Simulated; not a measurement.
# Y2SeF6, PBE: a self-consistent calculation at fixed positions

Program: an electronic-structure code (development build), plane waves with its own PAW datasets. The cell is a known structure type with other elements put in, then strained and with its atoms displaced. It was generated, and needn't be a real material.

## Input

Lengths are in Å, energies in eV and positions fractional. Keys for the starting density, mixing and convergence are left out.

```yaml
crystal:
  lattice:
    - [-0.061556, 4.006169, 4.058477]
    - [4.137613, -0.104281, 4.101202]
    - [4.139228, 4.050509, -0.105895]
  atoms:
    - { symbol: "Y", position: [0.240547, 0.241355, 0.288076] }
    - { symbol: "Y", position: [0.772181, 0.707205, 0.779651] }
    - { symbol: Se, position: [0.012758, 0.994416, 0.989563] }
    - { symbol: F, position: [0.770811, 0.263203, 0.229907] }
    - { symbol: F, position: [0.235942, 0.757354, 0.256632] }
    - { symbol: F, position: [0.224103, 0.789536, 0.75577] }
    - { symbol: F, position: [0.71922, 0.270176, 0.772698] }
    - { symbol: F, position: [0.217858, 0.260051, 0.731433] }
    - { symbol: F, position: [0.784098, 0.720541, 0.249075] }
kpoints:
  mp_grid: { grid: [4, 4, 4], shift: [0.5, 0.5, 0.5] }
magnetization:
  spin_polarized: false
scf:
  occupations: { method: fermi_dirac }
  lower_state_search: "off"
hamiltonian:
  pseudopotentials: { kind: paw }
  xc: pbe
basis:
  ecutwfc: 420
```

## Result

- Free energy: -18014.6100 eV per cell, -2001.6233 eV per atom (its zero depends on the PAW datasets)
- Energy extrapolated to zero smearing: -18014.4859 eV per cell
- Valence electrons: 80
- k-points at the start of the run: 32
- Spin: not polarised

Electrons near each atom are the smooth valence density's integral over a sphere (radii in Å: Y 1.40, Se 1.40, F 0.96). The spheres may overlap, only waves up to 11 Å⁻¹ are summed, and the values aren't ionic charges.

| Atom | Electrons |
|---|---|
| Y 1 | 8.64 |
| Y 2 | 8.64 |
| Se 3 | 15.60 |
| F 4 | 6.66 |
| F 5 | 6.68 |
| F 6 | 6.73 |
| F 7 | 6.66 |
| F 8 | 6.70 |
| F 9 | 6.66 |

Long-wave Fourier components of the smooth valence density, as its integral over the cell times exp(-iG·r), in electrons:

| h k l | d, Å | Re | Im |
|---|---|---|---|
| 0 0 1 | 4.824 | 13.8 | 0.86 |
| 0 1 0 | 4.822 | 10.5 | -0.07 |
| 1 0 0 | 4.753 | 18.4 | -1.09 |
| 1 1 1 | 4.660 | 16.0 | 0.37 |
| 0 1 1 | 4.168 | 11.2 | 2.73 |
| 1 1 0 | 4.130 | 11.1 | -4.10 |
| 1 0 1 | 4.078 | 11.2 | 4.04 |
| 1 0 -1 | 2.957 | 9.92 | 3.82 |
| 0 1 -1 | 2.956 | 9.31 | 1.12 |
| 1 -1 0 | 2.937 | 9.66 | -8.20 |
| 1 2 1 | 2.911 | 10.4 | 0.90 |
| 1 1 2 | 2.894 | 9.12 | 1.73 |
| 2 1 1 | 2.851 | 9.84 | -5.01 |
| 1 1 -1 | 2.523 | 11.4 | -1.13 |

This state isn't known to be the ground state.
